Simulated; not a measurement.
# La2Au2Ge2, PBE: a self-consistent calculation at fixed positions

Program: an electronic-structure code (development build), plane waves with its own PAW datasets. The cell matches entry 1510164 of the Crystallography Open Database, at 0.982 times its volume per atom.

## Input

Lengths are in Å, energies in eV and positions fractional. Keys for the starting density, mixing and convergence are left out.

```yaml
crystal:
  lattice:
    - [4.435325, 0.0, 0.0]
    - [-2.217663, 3.841109, 0.0]
    - [0.0, 0.0, 8.111715]
  atoms:
    - { symbol: La, position: [0.0, 0.0, 0.0096] }
    - { symbol: La, position: [0.0, 0.0, 0.5096] }
    - { symbol: Au, position: [0.3333, 0.6667, 0.25] }
    - { symbol: Au, position: [0.6666, 0.3333, 0.75] }
    - { symbol: Ge, position: [0.3333, 0.6667, 0.7773] }
    - { symbol: Ge, position: [0.6666, 0.3333, 0.2773] }
kpoints:
  mp_grid: { grid: [5, 5, 3], shift: [0.0, 0.0, 0.0] }
magnetization:
  spin_polarized: false
scf:
  occupations: { method: fermi_dirac }
  lower_state_search: "off"
hamiltonian:
  pseudopotentials: { kind: paw }
  xc: pbe
basis:
  ecutwfc: 420
```

## Result

- Free energy: -47394.0321 eV per cell, -7899.0053 eV per atom (its zero depends on the PAW datasets)
- Energy extrapolated to zero smearing: -47394.0016 eV per cell
- Valence electrons: 88
- k-points at the start of the run: 24
- Spin: not polarised

Electrons near each atom are the smooth valence density's integral over a sphere (radii in Å: La 1.40, Au 1.40, Ge 1.40). The spheres may overlap, only waves up to 11 Å⁻¹ are summed, and the values aren't ionic charges.

| Atom | Electrons |
|---|---|
| La 1 | 8.23 |
| La 2 | 8.23 |
| Au 3 | 18.03 |
| Au 4 | 18.03 |
| Ge 5 | 13.17 |
| Ge 6 | 13.17 |

Long-wave Fourier components of the smooth valence density, as its integral over the cell times exp(-iG·r), in electrons:

| h k l | d, Å | Re | Im |
|---|---|---|---|
| 0 0 2 | 4.056 | -37.9 | 6.12 |
| 0 1 0 | 3.841 | -13.7 | 0.00 |
| 1 -1 0 | 3.841 | -13.7 | -0.01 |
| 1 0 0 | 3.841 | -13.7 | -0.01 |
| 0 1 1 | 3.472 | 4.82 | 3.17 |
| 0 1 -1 | 3.472 | -4.82 | 3.17 |
| 1 -1 1 | 3.472 | 4.82 | 3.17 |
| 1 -1 -1 | 3.472 | -4.82 | 3.16 |
| 1 0 1 | 3.472 | -4.82 | -3.17 |
| 1 0 -1 | 3.472 | 4.82 | -3.16 |
| 0 1 2 | 2.789 | 26.5 | -3.97 |
| 0 1 -2 | 2.789 | 26.5 | 3.97 |
| 1 0 2 | 2.789 | 26.5 | -3.97 |
| 1 0 -2 | 2.789 | 26.5 | 3.98 |

This state isn't known to be the ground state.
